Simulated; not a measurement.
# Ir6Hf2B8, a composed functional: a self-consistent calculation at fixed positions

Program: an electronic-structure code (development build), plane waves with its own PAW datasets. The cell matches entry 2105436 of the Crystallography Open Database, at 1.045 times its volume per atom.

## Input

Lengths are in Å, energies in eV and positions fractional. Keys for the starting density, mixing and convergence are left out.

```yaml
crystal:
  lattice:
    - [7.659261, 0.0, 0.0]
    - [-3.829631, 6.633115, 0.0]
    - [0.0, 0.0, 3.5384]
  atoms:
    - { symbol: Ir, position: [0.0734, 0.3285, 0.25] }
    - { symbol: Ir, position: [0.7449, 0.0734, 0.75] }
    - { symbol: Ir, position: [0.6715, 0.7449, 0.25] }
    - { symbol: Ir, position: [0.9266, 0.6715, 0.75] }
    - { symbol: Ir, position: [0.2551, 0.9266, 0.25] }
    - { symbol: Ir, position: [0.3285, 0.2551, 0.75] }
    - { symbol: Hf, position: [0.3333, 0.6667, 0.75] }
    - { symbol: Hf, position: [0.6666, 0.3333, 0.25] }
    - { symbol: B, position: [0.0, 0.0, 0.0] }
    - { symbol: B, position: [0.0, 0.0, 0.5] }
    - { symbol: B, position: [0.395, 0.439, 0.25] }
    - { symbol: B, position: [0.956, 0.395, 0.75] }
    - { symbol: B, position: [0.561, 0.956, 0.25] }
    - { symbol: B, position: [0.605, 0.561, 0.75] }
    - { symbol: B, position: [0.044, 0.605, 0.25] }
    - { symbol: B, position: [0.439, 0.044, 0.75] }
kpoints:
  mp_grid: { grid: [3, 3, 5], shift: [0.0, 0.0, 0.0] }
magnetization:
  spin_polarized: false
scf:
  occupations: { method: fermi_dirac }
  lower_state_search: "off"
hamiltonian:
  pseudopotentials: { kind: paw }
  xc: { exchange: pbe, correlation: pbe }
basis:
  ecutwfc: 420
```

## Result

- Free energy: -104310.0331 eV per cell, -6519.3771 eV per atom (its zero depends on the PAW datasets)
- Energy extrapolated to zero smearing: -104309.9627 eV per cell
- Valence electrons: 178
- k-points at the start of the run: 15
- Spin: not polarised

Electrons near each atom are the smooth valence density's integral over a sphere (radii in Å: Ir 1.40, Hf 1.40, B 1.15). The spheres may overlap, only waves up to 11 Å⁻¹ are summed, and the values aren't ionic charges.

| Atom | Electrons |
|---|---|
| Ir 1 | 16.37 |
| Ir 2 | 16.37 |
| Ir 3 | 16.37 |
| Ir 4 | 16.37 |
| Ir 5 | 16.37 |
| Ir 6 | 16.37 |
| Hf 7 | 24.06 |
| Hf 8 | 24.06 |
| B 9 | 3.04 |
| B 10 | 3.04 |
| B 11 | 3.16 |
| B 12 | 3.16 |
| B 13 | 3.16 |
| B 14 | 3.16 |
| B 15 | 3.16 |
| B 16 | 3.16 |

Long-wave Fourier components of the smooth valence density, as its integral over the cell times exp(-iG·r), in electrons:

| h k l | d, Å | Re | Im |
|---|---|---|---|
| 0 1 0 | 6.633 | -10.6 | 0.00 |
| 1 -1 0 | 6.633 | -10.6 | -0.01 |
| 1 0 0 | 6.633 | -10.6 | -0.01 |
| 1 -2 0 | 3.830 | 8.90 | 0.01 |
| 1 1 0 | 3.830 | 8.90 | 0.01 |
| 2 -1 0 | 3.830 | 8.90 | 0.03 |
| 0 2 0 | 3.317 | -30.2 | 0.00 |
| 2 -2 0 | 3.317 | -30.2 | -0.01 |
| 2 0 0 | 3.317 | -30.2 | -0.01 |
| 0 1 1 | 3.122 | -17.7 | 0.00 |
| 0 1 -1 | 3.122 | 17.7 | 0.00 |
| 1 -1 1 | 3.122 | -17.7 | -0.01 |
| 1 -1 -1 | 3.122 | 17.7 | 0.01 |
| 1 0 1 | 3.122 | 17.7 | 0.01 |

This state isn't known to be the ground state.
